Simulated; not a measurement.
# Pd2Cl4, PBE +U: a self-consistent calculation at fixed positions

Program: an electronic-structure code (development build), plane waves with its own PAW datasets. The cell is strained, with displaced atoms. It was generated, and needn't be a real material.

## Input

Lengths are in Å, energies in eV and positions fractional. Keys for the starting density, mixing and convergence are left out.

```yaml
crystal:
  lattice:
    - [3.777613, -0.057829, -0.033509]
    - [-0.050695, 3.332391, -0.003487]
    - [-0.096744, -0.011485, 11.030235]
  atoms:
    - { symbol: Pd, position: [0.064654, 0.548977, 0.004695] }
    - { symbol: Pd, position: [0.500063, 0.979334, 0.491146] }
    - { symbol: Cl, position: [0.133854, 0.057295, 0.139824] }
    - { symbol: Cl, position: [0.357772, 0.462009, 0.626247] }
    - { symbol: Cl, position: [0.699668, 0.520043, 0.381006] }
    - { symbol: Cl, position: [0.845405, 0.006832, 0.878774] }
kpoints:
  mp_grid: { grid: [5, 5, 2], shift: [0.5, 0.5, 0.5] }
magnetization:
  spin_polarized: true
scf:
  occupations: { method: fermi_dirac }
hamiltonian:
  pseudopotentials: { kind: paw }
  xc: pbe
  hubbard:
    projectors: all-electron-ortho-atomic
    sites:
      - { species: Pd, l: d, u_eff: 1.31 }
      - { species: Cl, l: p, u_eff: 0.0 }
    v: [{ species: [Pd, Cl], l: [d, p], v: 0.44, r_cut: 2.541 }]
basis:
  ecutwfc: 420
```

## Result

- Free energy: -18265.3952 eV per cell, -3044.2325 eV per atom (its zero depends on the PAW datasets)
- Energy extrapolated to zero smearing: -18265.3949 eV per cell
- Valence electrons: 64
- k-points at the start of the run: 25
- Spin: collinear, with every site's spin moment under 0.01 μB

Electrons near each atom are the smooth valence density's integral over a sphere (radii in Å: Pd 1.40, Cl 1.28). The spheres may overlap, only waves up to 11 Å⁻¹ are summed, and the values aren't ionic charges.

| Atom | Electrons |
|---|---|
| Pd 1 | 17.52 |
| Pd 2 | 17.63 |
| Cl 3 | 6.33 |
| Cl 4 | 6.27 |
| Cl 5 | 6.42 |
| Cl 6 | 6.27 |

Long-wave Fourier components of the smooth valence density, as its integral over the cell times exp(-iG·r), in electrons:

| h k l | d, Å | Re | Im |
|---|---|---|---|
| 0 0 1 | 11.029 | -0.46 | -1.77 |
| 0 0 2 | 5.514 | 30.6 | 0.84 |
| 1 0 0 | 3.776 | 0.20 | -4.11 |
| 0 0 3 | 3.676 | -0.67 | -2.60 |
| 1 0 -1 | 3.592 | 31.2 | -4.17 |
| 1 0 1 | 3.553 | 31.2 | -6.29 |
| 0 1 0 | 3.331 | 0.37 | 3.41 |
| 0 1 -1 | 3.191 | -13.5 | 1.94 |
| 0 1 1 | 3.187 | -13.0 | 0.91 |
| 1 0 -2 | 3.142 | 10.8 | -2.55 |
| 1 0 2 | 3.090 | -13.1 | -4.87 |
| 0 1 -2 | 2.854 | 1.92 | 3.01 |
| 0 1 2 | 2.848 | -2.35 | 7.12 |
| 0 0 4 | 2.757 | 9.41 | 3.07 |

This state isn't known to be the ground state.
